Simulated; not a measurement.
# Co2Nb2Cl8, a composed functional: a self-consistent calculation at fixed positions

Program: an electronic-structure code (development build), plane waves with its own PAW datasets. The cell is a known structure type with other elements put in, then strained and with its atoms displaced. It was generated, and needn't be a real material.

## Input

Lengths are in Å, energies in eV and positions fractional. Keys for the starting density, mixing and convergence are left out.

```yaml
crystal:
  lattice:
    - [-0.057721, 4.96807, -0.021556]
    - [7.866272, -2.577406, -0.178171]
    - [2.738056, 0.005375, -7.708288]
  atoms:
    - { symbol: Co, position: [0.20222, 0.370668, 0.181894] }
    - { symbol: Co, position: [0.802451, 0.586186, 0.815157] }
    - { symbol: Nb, position: [0.094889, 0.173829, 0.760474] }
    - { symbol: Nb, position: [0.9276, 0.809249, 0.212623] }
    - { symbol: Cl, position: [0.263892, 0.533138, 0.884451] }
    - { symbol: Cl, position: [0.770125, 0.45252, 0.135675] }
    - { symbol: Cl, position: [0.335231, 0.729674, 0.245697] }
    - { symbol: Cl, position: [0.603385, 0.279123, 0.820375] }
    - { symbol: Cl, position: [0.104281, 0.09539, 0.165199] }
    - { symbol: Cl, position: [0.933693, 0.870681, 0.882761] }
    - { symbol: Cl, position: [0.100166, 0.270028, 0.487236] }
    - { symbol: Cl, position: [0.831478, 0.706904, 0.485013] }
kpoints:
  mp_grid: { grid: [4, 3, 3], shift: [0.0, 0.5, 0.5] }
magnetization:
  spin_polarized: false
scf:
  occupations: { method: gaussian, width: 0.1429 }
  lower_state_search: "off"
hamiltonian:
  pseudopotentials: { kind: paw }
  xc: { exchange: { pbe: 0.3, slater: 0.7 }, correlation: lyp }
basis:
  ecutwfc: 420
```

## Result

- Free energy: -27356.0690 eV per cell, -2279.6724 eV per atom (its zero depends on the PAW datasets)
- Energy extrapolated to zero smearing: -27355.9951 eV per cell
- Valence electrons: 116
- k-points at the start of the run: 19
- Spin: not polarised

Electrons near each atom are the smooth valence density's integral over a sphere (radii in Å: Co 1.39, Nb 1.40, Cl 1.28). The spheres may overlap, only waves up to 11 Å⁻¹ are summed, and the values aren't ionic charges.

| Atom | Electrons |
|---|---|
| Co 1 | 16.54 |
| Co 2 | 16.32 |
| Nb 3 | 11.59 |
| Nb 4 | 11.84 |
| Cl 5 | 6.19 |
| Cl 6 | 6.17 |
| Cl 7 | 6.26 |
| Cl 8 | 6.20 |
| Cl 9 | 6.45 |
| Cl 10 | 6.37 |
| Cl 11 | 6.42 |
| Cl 12 | 6.42 |

Long-wave Fourier components of the smooth valence density, as its integral over the cell times exp(-iG·r), in electrons:

| h k l | d, Å | Re | Im |
|---|---|---|---|
| 0 0 1 | 7.640 | 23.5 | -3.06 |
| 0 1 0 | 7.320 | -22.4 | -2.50 |
| 0 1 1 | 6.592 | -4.23 | -3.19 |
| 1 -1 0 | 4.740 | 32.8 | -6.03 |
| 1 0 0 | 4.668 | 34.5 | -2.35 |
| 0 1 -1 | 4.537 | -11.8 | 1.58 |
| 1 -1 -1 | 4.235 | -12.2 | -4.16 |
| 1 0 1 | 4.221 | -16.5 | -3.19 |
| 0 1 2 | 4.028 | -7.25 | -1.46 |
| 0 2 1 | 3.886 | 43.5 | 12.7 |
| 1 -1 1 | 3.849 | 18.6 | -5.52 |
| 0 0 2 | 3.820 | -34.7 | 2.32 |
| 1 0 -1 | 3.781 | 22.4 | 2.06 |
| 0 2 0 | 3.660 | -12.2 | 0.76 |

This state isn't known to be the ground state.
